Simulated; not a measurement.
# Ca4N2, PBE: a self-consistent calculation at fixed positions

Program: an electronic-structure code (development build), plane waves with its own PAW datasets. The cell is strained, with displaced atoms. It was generated, and needn't be a real material.

## Input

Lengths are in Å, energies in eV and positions fractional. Keys for the starting density, mixing and convergence are left out.

```yaml
crystal:
  lattice:
    - [5.381154, 3.161826, -0.085925]
    - [-1.808756, 3.187873, 0.042274]
    - [1.681958, 1.074522, 6.261922]
  atoms:
    - { symbol: Ca, position: [0.248461, 0.50338, 0.847292] }
    - { symbol: Ca, position: [0.744121, 0.954822, 0.76426] }
    - { symbol: Ca, position: [0.248622, 0.967386, 0.213384] }
    - { symbol: Ca, position: [0.74567, 0.527183, 0.219421] }
    - { symbol: "N", position: [0.00246, 0.01455, 0.00382] }
    - { symbol: "N", position: [0.515274, 0.551242, 0.015707] }
kpoints:
  mp_grid: { grid: [3, 5, 3], shift: [0.0, 0.5, 0.0] }
magnetization:
  spin_polarized: false
scf:
  occupations: { method: fermi_dirac }
  lower_state_search: "off"
hamiltonian:
  pseudopotentials: { kind: paw }
  xc: pbe
basis:
  ecutwfc: 420
```

## Result

- Free energy: -8039.1347 eV per cell, -1339.8558 eV per atom (its zero depends on the PAW datasets)
- Energy extrapolated to zero smearing: -8039.1051 eV per cell
- Valence electrons: 50
- k-points at the start of the run: 23
- Spin: not polarised

Electrons near each atom are the smooth valence density's integral over a sphere (radii in Å: Ca 1.40, N 1.02). The spheres may overlap, only waves up to 11 Å⁻¹ are summed, and the values aren't ionic charges.

| Atom | Electrons |
|---|---|
| Ca 1 | 8.69 |
| Ca 2 | 8.48 |
| Ca 3 | 8.60 |
| Ca 4 | 8.59 |
| N 5 | 4.70 |
| N 6 | 4.76 |

Long-wave Fourier components of the smooth valence density, as the integral over the cell of the density times exp(-iG·r), in electrons:

| h k l | d, Å | Re | Im |
|---|---|---|---|
| 0 0 1 | 6.287 | 18.8 | -1.78 |
| 1 0 0 | 5.973 | -0.35 | 0.36 |
| 1 0 1 | 5.138 | -1.18 | -3.47 |
| 1 0 -1 | 3.813 | 1.06 | -3.41 |
| 0 1 0 | 3.664 | -0.18 | 5.33 |
| 0 1 1 | 3.199 | -1.97 | 2.73 |
| 1 0 2 | 3.189 | 4.51 | -3.05 |
| 0 0 2 | 3.144 | -10.9 | 0.83 |
| 0 1 -1 | 3.134 | -2.99 | 0.43 |
| 1 1 0 | 3.134 | 5.77 | -2.09 |
| 1 -1 0 | 3.113 | 8.58 | 1.17 |
| 2 0 1 | 3.064 | 1.09 | -0.64 |
| 1 1 1 | 3.020 | -14.3 | -2.93 |
| 2 0 0 | 2.986 | -15.5 | -1.71 |

This state isn't known to be the ground state.
